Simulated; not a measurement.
# Yb4Ge8Ni4, a composed functional: a self-consistent calculation at fixed positions

Program: an electronic-structure code (development build), plane waves with its own PAW datasets. The cell is a slab in vacuum. It was generated, and needn't be a real material.

## Input

Lengths are in Å, energies in eV and positions fractional. Keys for the starting density, mixing and convergence are left out.

```yaml
crystal:
  lattice:
    - [11.24806, 0.0, 0.0]
    - [2.909716, 7.667999, 0.0]
    - [0.0, 0.0, 12.190774]
  atoms:
    - { symbol: Yb, position: [0.537323, 0.233873, 0.15404] }
    - { symbol: Yb, position: [0.786215, 0.59962, 0.212889] }
    - { symbol: Yb, position: [0.057162, 0.708675, 0.050928] }
    - { symbol: Yb, position: [0.06424, 0.222809, 0.047469] }
    - { symbol: Ge, position: [0.548388, 0.551782, 0.170481] }
    - { symbol: Ge, position: [0.547406, 0.867083, 0.136362] }
    - { symbol: Ge, position: [0.801131, 0.233755, 0.217441] }
    - { symbol: Ge, position: [0.767887, 0.995969, 0.219338] }
    - { symbol: Ge, position: [0.078139, 0.955307, 0.239254] }
    - { symbol: Ge, position: [0.29737, 0.846571, 0.135043] }
    - { symbol: Ge, position: [0.283454, 0.352672, 0.133019] }
    - { symbol: Ge, position: [0.088195, 0.461128, 0.234708] }
    - { symbol: Ni, position: [0.730279, 0.401193, 0.035264] }
    - { symbol: Ni, position: [0.71729, 0.860915, 0.022233] }
    - { symbol: Ni, position: [0.358295, 0.542271, 0.055309] }
    - { symbol: Ni, position: [0.331737, 0.080562, 0.070162] }
kpoints:
  mp_grid: { grid: [2, 3, 1], shift: [0.0, 0.5, 0.0] }
magnetization:
  spin_polarized: false
scf:
  occupations: { method: fermi_dirac }
  lower_state_search: standard
hamiltonian:
  pseudopotentials: { kind: paw }
  xc: { exchange: r2scan, correlation: pbe }
basis:
  ecutwfc: 500
```

## Result

- Free energy: -112999.4221 eV per cell, -7062.4639 eV per atom (its zero depends on the PAW datasets)
- Energy extrapolated to zero smearing: -112999.0849 eV per cell
- Valence electrons: 280
- k-points at the start of the run: 4
- Spin: not polarised

Electrons near each atom are the smooth valence density's integral over a sphere (radii in Å: Yb 1.40, Ge 1.40, Ni 1.38). The spheres may overlap, only waves up to 11 Å⁻¹ are summed, and the values aren't ionic charges.

| Atom | Electrons |
|---|---|
| Yb 1 | 22.15 |
| Yb 2 | 21.96 |
| Yb 3 | 21.93 |
| Yb 4 | 21.94 |
| Ge 5 | 12.97 |
| Ge 6 | 12.91 |
| Ge 7 | 13.14 |
| Ge 8 | 13.11 |
| Ge 9 | 12.58 |
| Ge 10 | 12.90 |
| Ge 11 | 13.29 |
| Ge 12 | 12.80 |
| Ni 13 | 17.23 |
| Ni 14 | 17.22 |
| Ni 15 | 17.52 |
| Ni 16 | 17.70 |

Long-wave Fourier components of the smooth valence density, as the integral over the cell of the density times exp(-iG·r), in electrons:

| h k l | d, Å | Re | Im |
|---|---|---|---|
| 0 0 1 | 12.191 | 171 | -173 |
| 1 0 0 | 10.516 | -3.46 | 10.8 |
| 1 0 1 | 7.963 | 3.87 | -3.55 |
| 1 0 -1 | 7.963 | -25.8 | -14.7 |
| 0 1 0 | 7.668 | -11.9 | -8.22 |
| 1 1 0 | 7.614 | -7.84 | 1.07 |
| 0 1 1 | 6.491 | -15.6 | 3.24 |
| 0 1 -1 | 6.491 | 0.61 | -11.5 |
| 1 1 1 | 6.458 | -7.45 | 1.35 |
| 1 1 -1 | 6.458 | -10.5 | -0.93 |
| 0 0 2 | 6.095 | 3.09 | -152 |
| 1 -1 0 | 5.357 | 6.46 | -10.9 |
| 2 1 0 | 5.302 | 3.10 | -10.1 |
| 1 0 2 | 5.274 | -13.4 | -0.10 |

This state isn't known to be the ground state. Spin polarisation was switched off, and a magnetic state may lie much lower.
